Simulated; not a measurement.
# S8Na4As4, a composed functional: a self-consistent calculation at fixed positions

Program: an electronic-structure code (development build), plane waves with its own PAW datasets. The cell is a slab in vacuum. It was generated, and needn't be a real material.

## Input

Lengths are in Å, energies in eV and positions fractional. Keys for the starting density, mixing and convergence are left out.

```yaml
crystal:
  lattice:
    - [5.675446, 0.0, 0.0]
    - [-0.135538, 11.51813, 0.0]
    - [0.0, 0.0, 20.90960155]
  atoms:
    - { symbol: S, position: [0.704607, 0.170064, 0.58802567] }
    - { symbol: S, position: [0.680397, 0.636649, 0.52952789] }
    - { symbol: S, position: [0.214149, 0.882105, 0.53246302] }
    - { symbol: S, position: [0.223495, 0.397659, 0.59348819] }
    - { symbol: Na, position: [0.197222, 0.168138, 0.57026656] }
    - { symbol: Na, position: [0.174909, 0.657019, 0.56687424] }
    - { symbol: Na, position: [0.71187, 0.915352, 0.55708255] }
    - { symbol: Na, position: [0.701339, 0.408394, 0.57216146] }
    - { symbol: S, position: [0.320662, 0.165212, 0.43648919] }
    - { symbol: S, position: [0.105111, 0.698387, 0.40651181] }
    - { symbol: S, position: [0.585674, 0.840589, 0.4214777] }
    - { symbol: S, position: [0.849812, 0.348097, 0.42867394] }
    - { symbol: As, position: [0.744961, 0.150246, 0.40829626] }
    - { symbol: As, position: [0.730191, 0.651463, 0.44158248] }
    - { symbol: As, position: [0.209657, 0.875387, 0.43733101] }
    - { symbol: As, position: [0.265073, 0.356018, 0.40967746] }
kpoints:
  mp_grid: { grid: [3, 2, 1], shift: [0.0, 0.0, 0.0] }
magnetization:
  spin_polarized: false
scf:
  occupations: { method: fermi_dirac, width: 0.0217 }
  lower_state_search: "off"
hamiltonian:
  pseudopotentials: { kind: paw }
  xc: { exchange: { slater: 0.12, pbe: 0.88 }, correlation: pbe }
efield:
  axis: 3
  dipole_correction: true
  amplitude: 0.235
basis:
  ecutwfc: 420
```

## Result

- Free energy: -32467.9612 eV per cell, -2029.2476 eV per atom (its zero depends on the PAW datasets)
- Energy extrapolated to zero smearing: -32467.9457 eV per cell
- Valence electrons: 144
- k-points at the start of the run: 4
- Spin: not polarised

Electrons near each atom are the smooth valence density's integral over a sphere (radii in Å: S 1.32, Na 1.40, As 1.40). The spheres may overlap, only waves up to 11 Å⁻¹ are summed, and the values aren't ionic charges.

| Atom | Electrons |
|---|---|
| S 1 | 5.03 |
| S 2 | 5.81 |
| S 3 | 5.61 |
| S 4 | 5.04 |
| Na 5 | 8.26 |
| Na 6 | 8.21 |
| Na 7 | 8.19 |
| Na 8 | 8.27 |
| S 9 | 5.19 |
| S 10 | 5.38 |
| S 11 | 5.39 |
| S 12 | 5.17 |
| As 13 | 13.64 |
| As 14 | 14.62 |
| As 15 | 14.61 |
| As 16 | 13.76 |

Long-wave Fourier components of the smooth valence density, as the integral over the cell of the density times exp(-iG·r), in electrons:

| h k l | d, Å | Re | Im |
|---|---|---|---|
| 0 0 1 | 20.910 | -127 | -15.0 |
| 0 1 0 | 11.518 | 0.58 | -1.46 |
| 0 0 2 | 10.455 | 83.6 | 24.1 |
| 0 1 1 | 10.089 | 0.04 | -3.99 |
| 0 1 -1 | 10.089 | -2.08 | 1.03 |
| 0 1 2 | 7.741 | 0.04 | 12.9 |
| 0 1 -2 | 7.741 | 4.08 | 4.76 |
| 0 0 3 | 6.970 | -27.5 | -24.2 |
| 0 1 3 | 5.963 | -0.08 | -20.9 |
| 0 1 -3 | 5.963 | -6.02 | -12.7 |
| 0 2 0 | 5.759 | -22.8 | 3.56 |
| 1 0 0 | 5.675 | 0.79 | -0.30 |
| 0 2 1 | 5.552 | 20.8 | 5.97 |
| 0 2 -1 | 5.552 | 18.4 | -12.2 |

This state isn't known to be the ground state.
